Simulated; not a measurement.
# In3Dy3Pt3, PBE: a self-consistent calculation at fixed positions

Program: an electronic-structure code (development build), plane waves with its own PAW datasets. The cell is strained, with displaced atoms. It was generated, and needn't be a real material.

## Input

Lengths are in Å, energies in eV and positions fractional. Keys for the starting density, mixing and convergence are left out.

```yaml
crystal:
  lattice:
    - [3.58303, 6.45908, -0.29714]
    - [-3.733603, 6.546014, -0.1517]
    - [-0.073871, -0.13162, 3.851411]
  atoms:
    - { symbol: In, position: [0.25253, 0.758652, 0.996944] }
    - { symbol: In, position: [0.749434, 0.996183, 0.016513] }
    - { symbol: In, position: [0.008796, 0.240234, 0.035195] }
    - { symbol: Dy, position: [0.577905, 0.416805, 0.516627] }
    - { symbol: Dy, position: [0.406417, 0.998792, 0.494346] }
    - { symbol: Dy, position: [0.993555, 0.576283, 0.49642] }
    - { symbol: Pt, position: [0.338859, 0.33475, 0.001155] }
    - { symbol: Pt, position: [0.670179, 0.658994, 0.00754] }
    - { symbol: Pt, position: [0.997443, 0.004182, 0.534522] }
kpoints:
  mp_grid: { grid: [3, 3, 5], shift: [0.0, 0.0, 0.5] }
magnetization:
  spin_polarized: false
scf:
  occupations: { method: fermi_dirac }
  lower_state_search: "off"
hamiltonian:
  pseudopotentials: { kind: paw }
  xc: pbe
basis:
  ecutwfc: 420
```

## Result

- Free energy: -86175.3854 eV per cell, -9575.0428 eV per atom (its zero depends on the PAW datasets)
- Energy extrapolated to zero smearing: -86174.2580 eV per cell
- Valence electrons: 153
- k-points at the start of the run: 23
- Spin: not polarised

Electrons near each atom are the smooth valence density's integral over a sphere (radii in Å: In 1.40, Dy 1.40, Pt 1.40). The spheres may overlap, only waves up to 11 Å⁻¹ are summed, and the values aren't ionic charges.

| Atom | Electrons |
|---|---|
| In 1 | 11.76 |
| In 2 | 11.70 |
| In 3 | 11.75 |
| Dy 4 | 18.01 |
| Dy 5 | 18.01 |
| Dy 6 | 18.02 |
| Pt 7 | 17.09 |
| Pt 8 | 17.12 |
| Pt 9 | 17.28 |

Long-wave Fourier components of the smooth valence density, as the integral over the cell of the density times exp(-iG·r), in electrons:

| h k l | d, Å | Re | Im |
|---|---|---|---|
| 1 1 0 | 6.489 | -0.98 | -2.66 |
| 0 1 0 | 6.440 | -1.54 | -1.02 |
| 1 0 0 | 6.301 | -1.78 | -0.69 |
| 0 0 1 | 3.842 | -3.58 | 0.02 |
| 1 2 0 | 3.765 | 15.0 | -10.5 |
| 2 1 0 | 3.682 | 7.50 | 6.44 |
| 1 -1 0 | 3.655 | 13.7 | -10.6 |
| 1 1 -1 | 3.412 | -3.35 | -4.02 |
| 1 0 -1 | 3.385 | -6.68 | 0.36 |
| 0 1 1 | 3.301 | -5.43 | 1.37 |
| 0 1 -1 | 3.298 | -4.19 | 0.28 |
| 2 2 0 | 3.245 | 17.3 | 1.35 |
| 0 2 0 | 3.220 | 20.9 | 0.07 |
| 1 1 1 | 3.210 | -6.11 | 6.21 |

This state isn't known to be the ground state. Spin polarisation was switched off, and a magnetic state may lie much lower.
